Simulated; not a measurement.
# Ga6Hf4, a composed functional: a self-consistent calculation at fixed positions

Program: an electronic-structure code (development build), plane waves with its own PAW datasets. The cell matches entry 1522706 of the Crystallography Open Database, at 1.038 times its volume per atom.

## Input

Lengths are in Å, energies in eV and positions fractional. Keys for the starting density, mixing and convergence are left out.

```yaml
crystal:
  lattice:
    - [-4.759752, 0.0, 2.770194]
    - [4.759752, 0.0, 2.770194]
    - [0.0, 6.900173, 2.770194]
  atoms:
    - { symbol: Ga, position: [0.62, 0.62, 0.0] }
    - { symbol: Ga, position: [0.37, 0.87, 0.5] }
    - { symbol: Hf, position: [0.767, 0.125, 0.108] }
    - { symbol: Hf, position: [0.233, 0.875, 0.892] }
    - { symbol: Hf, position: [0.875, 0.017, 0.608] }
    - { symbol: Hf, position: [0.625, 0.483, 0.392] }
    - { symbol: Ga, position: [0.195, 0.565, 0.24] }
    - { symbol: Ga, position: [0.805, 0.435, 0.76] }
    - { symbol: Ga, position: [0.315, 0.445, 0.74] }
    - { symbol: Ga, position: [0.185, 0.055, 0.26] }
kpoints:
  mp_grid: { grid: [2, 2, 2], shift: [0, 0, 0] }
magnetization:
  spin_polarized: false
scf:
  occupations: { method: fermi_dirac }
hamiltonian:
  pseudopotentials: { kind: paw }
  xc:
    exchange: pbe
    correlation: pbe
    exx: { coeff: 0.183, omega: 0.102 }
basis:
  ecutwfc: 420
```

## Result

The hybrid ran on the mesh above. Its free energy and density were then corrected to a 4×4×3 mesh, by adding the change that a PBE run showed between the two meshes.

- Free energy: -85591.0094 eV per cell, -8559.1009 eV per atom (its zero depends on the PAW datasets)
- Valence electrons: 182
- k-points at the start of the run: 5
- Spin: not polarised

Electrons near each atom are the smooth valence density's integral over a sphere (radii in Å: Ga 1.40, Hf 1.40). The spheres may overlap, only waves up to 11 Å⁻¹ are summed, and the values aren't ionic charges.

| Atom | Electrons |
|---|---|
| Ga 1 | 12.29 |
| Ga 2 | 12.29 |
| Hf 3 | 23.87 |
| Hf 4 | 23.87 |
| Hf 5 | 23.87 |
| Hf 6 | 23.87 |
| Ga 7 | 12.29 |
| Ga 8 | 12.29 |
| Ga 9 | 12.29 |
| Ga 10 | 12.29 |

Long-wave Fourier components of the smooth valence density, as its integral over the cell times exp(-iG·r), in electrons:

| h k l | d, Å | Re | Im |
|---|---|---|---|
| 0 1 0 | 4.524 | 9.77 | 3.44 |
| 0 1 1 | 4.524 | -3.44 | 9.77 |
| 1 0 0 | 4.524 | -3.44 | 9.77 |
| 1 0 1 | 4.524 | 9.77 | 3.44 |
| 1 -1 1 | 3.918 | -20.6 | 0.00 |
| 1 -1 -1 | 3.918 | -20.6 | 0.00 |
| 0 0 2 | 3.450 | -3.26 | 0.00 |
| 0 1 -1 | 3.317 | 14.4 | -1.91 |
| 1 0 -1 | 3.317 | -1.91 | -14.4 |
| 0 1 2 | 3.317 | -1.91 | -14.4 |
| 1 0 2 | 3.317 | 14.4 | -1.91 |
| 1 -1 2 | 2.793 | 53.3 | 0.00 |
| 1 -1 -2 | 2.793 | -53.3 | 0.00 |
| 1 -2 0 | 2.700 | -28.2 | 19.5 |

This state isn't known to be the ground state.
